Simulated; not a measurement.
# MnCo, PBE: a self-consistent calculation at fixed positions

Program: an electronic-structure code (development build), plane waves with its own PAW datasets. The cell is a known structure type with other elements put in, at an estimated volume. It was generated, and needn't be a real material.

## Input

Lengths are in Å, energies in eV and positions fractional. Keys for the starting density, mixing and convergence are left out.

```yaml
crystal:
  lattice:
    - [3.00315322, 0.0, 0.0]
    - [0.0, 3.00315322, 0.0]
    - [0.0, 0.0, 3.00315322]
  atoms:
    - { symbol: Mn, position: [0.0, 0.0, 0.0], spin: 2.79, spin_axis: [0.0, 0.0, 1.0] }
    - { symbol: Co, position: [0.5, 0.5, 0.5], spin: 1.86, spin_axis: [0.86603, 0.0, 0.5] }
kpoints:
  mp_grid: { grid: [6, 6, 6], shift: [0.5, 0.5, 0.5] }
magnetization:
  noncollinear: true
  spin_orbit: false
scf:
  occupations: { method: fermi_dirac }
hamiltonian:
  pseudopotentials: { kind: paw }
  xc: pbe
basis:
  ecutwfc: 420
```

## Result

The moments were held by a constraint that the input above leaves out: spin_locking {"lock_directions": true}.

- Free energy: -9024.7075 eV per cell, -4512.3538 eV per atom (its zero depends on the PAW datasets)
- Energy extrapolated to zero smearing: -9024.6702 eV per cell
- Valence electrons: 32
- k-points at the start of the run: 10
- Spin: spinor wavefunctions
- Total spin moment of the cell: about (1.0, 0.0, 3.9) μB

Electrons near each atom are the smooth valence density's integral over a sphere (radii in Å: Mn 1.40, Co 1.39). The spheres may overlap, only waves up to 11 Å⁻¹ are summed, and the values aren't ionic charges. The spin moments are the program's own, under a smooth weight round each atom that overlaps its neighbours', so an atom can show some of a neighbour's spin and they needn't add up to the total.

| Atom | Electrons | Spin moment (x, y, z), μB |
|---|---|---|
| Mn 1 | 14.44 | 0.00, 0.00, 3.03 |
| Co 2 | 16.62 | 1.04, 0.00, 0.67 |

Long-wave Fourier components of the smooth valence density, as its integral over the cell times exp(-iG·r), in electrons:

| h k l | d, Å | Re | Im |
|---|---|---|---|
| 0 0 1 | 3.003 | -2.22 | 0.00 |
| 0 1 0 | 3.003 | -2.22 | 0.00 |
| 1 0 0 | 3.003 | -2.22 | 0.00 |
| 0 1 1 | 2.124 | 17.9 | 0.00 |
| 0 1 -1 | 2.124 | 17.9 | 0.00 |
| 1 0 1 | 2.124 | 17.9 | 0.00 |
| 1 0 -1 | 2.124 | 17.9 | 0.00 |
| 1 1 0 | 2.124 | 17.9 | 0.00 |
| 1 -1 0 | 2.124 | 17.9 | 0.00 |
| 1 1 1 | 1.734 | -1.94 | 0.00 |
| 1 1 -1 | 1.734 | -1.94 | 0.00 |
| 1 -1 1 | 1.734 | -1.94 | 0.00 |
| 1 -1 -1 | 1.734 | -1.94 | 0.00 |
| 0 0 2 | 1.502 | 12.3 | 0.00 |
